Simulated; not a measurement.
# Pb2O7N2Ti2, a composed functional: a self-consistent calculation at fixed positions

Program: an electronic-structure code (development build), plane waves with its own PAW datasets. The cell is a known structure type with other elements put in, then strained and with its atoms displaced. It was generated, and needn't be a real material.

## Input

Lengths are in Å, energies in eV and positions fractional. Keys for the starting density, mixing and convergence are left out.

```yaml
crystal:
  lattice:
    - [-5.328193, 0.009813, 0.068758]
    - [-0.065269, -0.006943, 5.148375]
    - [-0.046923, 7.689541, 2.563537]
  atoms:
    - { symbol: Pb, position: [0.000806, 0.119615, 0.755937] }
    - { symbol: Pb, position: [0.997029, 0.878868, 0.242851] }
    - { symbol: O, position: [0.490066, 0.316084, 0.758383] }
    - { symbol: O, position: [0.499965, 0.037108, 0.228669] }
    - { symbol: O, position: [0.276694, 0.693086, 0.625046] }
    - { symbol: O, position: [0.702534, 0.303756, 0.362999] }
    - { symbol: O, position: [0.699331, 0.689985, 0.628339] }
    - { symbol: O, position: [0.258525, 0.309674, 0.374091] }
    - { symbol: "N", position: [0.51003, 0.546656, 0.675713] }
    - { symbol: "N", position: [0.485556, 0.223638, 0.327914] }
    - { symbol: Ti, position: [0.738016, 0.789566, 0.996253] }
    - { symbol: Ti, position: [0.241579, 0.767588, 0.002184] }
    - { symbol: O, position: [0.992718, 0.314343, 0.012468] }
kpoints:
  mp_grid: { grid: [4, 4, 3], shift: [0.0, 0.0, 0.0] }
magnetization:
  spin_polarized: false
scf:
  occupations: { method: gaussian, width: 0.0107 }
  lower_state_search: "off"
hamiltonian:
  pseudopotentials: { kind: paw }
  xc: { exchange: slater, correlation: vwn5 }
basis:
  ecutwfc: 420
```

## Result

- Free energy: -32721.7555 eV per cell, -2517.0581 eV per atom (its zero depends on the PAW datasets)
- Energy extrapolated to zero smearing: -32721.7553 eV per cell
- Valence electrons: 104
- k-points at the start of the run: 26
- Spin: not polarised

Electrons near each atom are the smooth valence density's integral over a sphere (radii in Å: Pb 1.40, O 0.95, N 1.02, Ti 1.40). The spheres may overlap, only waves up to 11 Å⁻¹ are summed, and the values aren't ionic charges.

| Atom | Electrons |
|---|---|
| Pb 1 | 12.04 |
| Pb 2 | 12.03 |
| O 3 | 6.11 |
| O 4 | 5.60 |
| O 5 | 5.61 |
| O 6 | 5.77 |
| O 7 | 5.90 |
| O 8 | 5.65 |
| N 9 | 6.60 |
| N 10 | 5.74 |
| Ti 11 | 10.88 |
| Ti 12 | 10.92 |
| O 13 | 5.39 |

Long-wave Fourier components of the smooth valence density, as its integral over the cell times exp(-iG·r), in electrons:

| h k l | d, Å | Re | Im |
|---|---|---|---|
| 0 0 1 | 7.693 | 9.54 | -0.48 |
| 1 0 0 | 5.327 | 4.08 | -0.58 |
| 0 1 0 | 4.885 | 9.15 | 5.07 |
| 0 1 1 | 4.877 | 7.89 | 3.58 |
| 1 0 1 | 4.387 | 11.5 | 0.07 |
| 1 0 -1 | 4.372 | 11.6 | 1.83 |
| 0 0 2 | 3.846 | -10.8 | -1.57 |
| 1 1 1 | 3.644 | 11.8 | 6.16 |
| 1 1 0 | 3.643 | 11.9 | 3.97 |
| 0 1 -1 | 3.638 | 10.1 | 22.1 |
| 0 1 2 | 3.628 | 9.59 | 21.2 |
| 1 -1 0 | 3.560 | 12.1 | -1.53 |
| 1 -1 -1 | 3.552 | 9.87 | -4.93 |
| 1 0 2 | 3.124 | 1.41 | -0.01 |

This state isn't known to be the ground state.
